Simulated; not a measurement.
# MnO3Bi, HSE06: a self-consistent calculation at fixed positions

Program: an electronic-structure code (development build), plane waves with its own PAW datasets. The cell is a known structure type with other elements put in, at an estimated volume. It was generated, and needn't be a real material.

## Input

Lengths are in Å, energies in eV and positions fractional. Keys for the starting density, mixing and convergence are left out.

```yaml
crystal:
  lattice:
    - [4.01101854, 0.0, 0.0]
    - [0.02800169, 4.01091694, 0.0]
    - [0.02800169, 0.02780955, 4.01082641]
  atoms:
    - { symbol: Mn, position: [0.5, 0.5, 0.5], spin: 4.5 }
    - { symbol: O, position: [0.0, 0.5, 0.5] }
    - { symbol: O, position: [0.5, 0.0, 0.5] }
    - { symbol: O, position: [0.5, 0.5, 0.0] }
    - { symbol: Bi, position: [0.0, 0.0, 0.0] }
kpoints:
  mp_grid: { grid: [3, 3, 3], shift: [0, 0, 0] }
magnetization:
  spin_polarized: true
scf:
  occupations: { method: fermi_dirac }
hamiltonian:
  pseudopotentials: { kind: paw }
  xc: hse06
basis:
  ecutwfc: 420
```

## Result

The hybrid ran on the mesh above. Its free energy and density were then corrected to a 5×5×5 mesh, by adding the change that a PBE run showed between the two meshes.

- Free energy: -17998.2873 eV per cell, -3599.6575 eV per atom (its zero depends on the PAW datasets)
- Valence electrons: 48
- k-points at the start of the run: 6
- Spin: collinear
- Total spin moment of the cell: about 3.9 μB

Electrons near each atom are the smooth valence density's integral over a sphere (radii in Å: Mn 1.40, O 0.95, Bi 1.40). The spheres may overlap, only waves up to 11 Å⁻¹ are summed, and the values aren't ionic charges. The spin moments are the program's own, from other spheres that don't overlap.

| Atom | Electrons | Spin moment, μB |
|---|---|---|
| Mn 1 | 14.91 | 3.55 |
| O 2 | 5.64 | -0.04 |
| O 3 | 5.64 | -0.04 |
| O 4 | 5.64 | -0.04 |
| Bi 5 | 12.24 | 0.02 |

Long-wave Fourier components of the smooth valence density, as the integral over the cell of the density times exp(-iG·r), in electrons:

| h k l | d, Å | Re | Im |
|---|---|---|---|
| 0 0 1 | 4.011 | -7.08 | 0.00 |
| 0 1 0 | 4.011 | -7.08 | 0.00 |
| 1 0 0 | 4.011 | -7.08 | 0.00 |
| 0 1 1 | 2.846 | 12.9 | 0.00 |
| 1 0 1 | 2.846 | 12.9 | 0.00 |
| 1 1 0 | 2.846 | 12.9 | 0.00 |
| 0 1 -1 | 2.826 | 12.8 | 0.00 |
| 1 -1 0 | 2.826 | 12.8 | 0.00 |
| 1 0 -1 | 2.826 | 12.8 | 0.00 |
| 1 1 1 | 2.332 | 8.06 | 0.00 |
| 1 1 -1 | 2.310 | 7.93 | 0.00 |
| 1 -1 1 | 2.310 | 7.93 | 0.00 |
| 1 -1 -1 | 2.310 | 7.93 | 0.00 |
| 0 0 2 | 2.005 | 21.0 | 0.00 |

This state isn't known to be the ground state. The atoms' spin moments are those before the correction to the finer mesh.
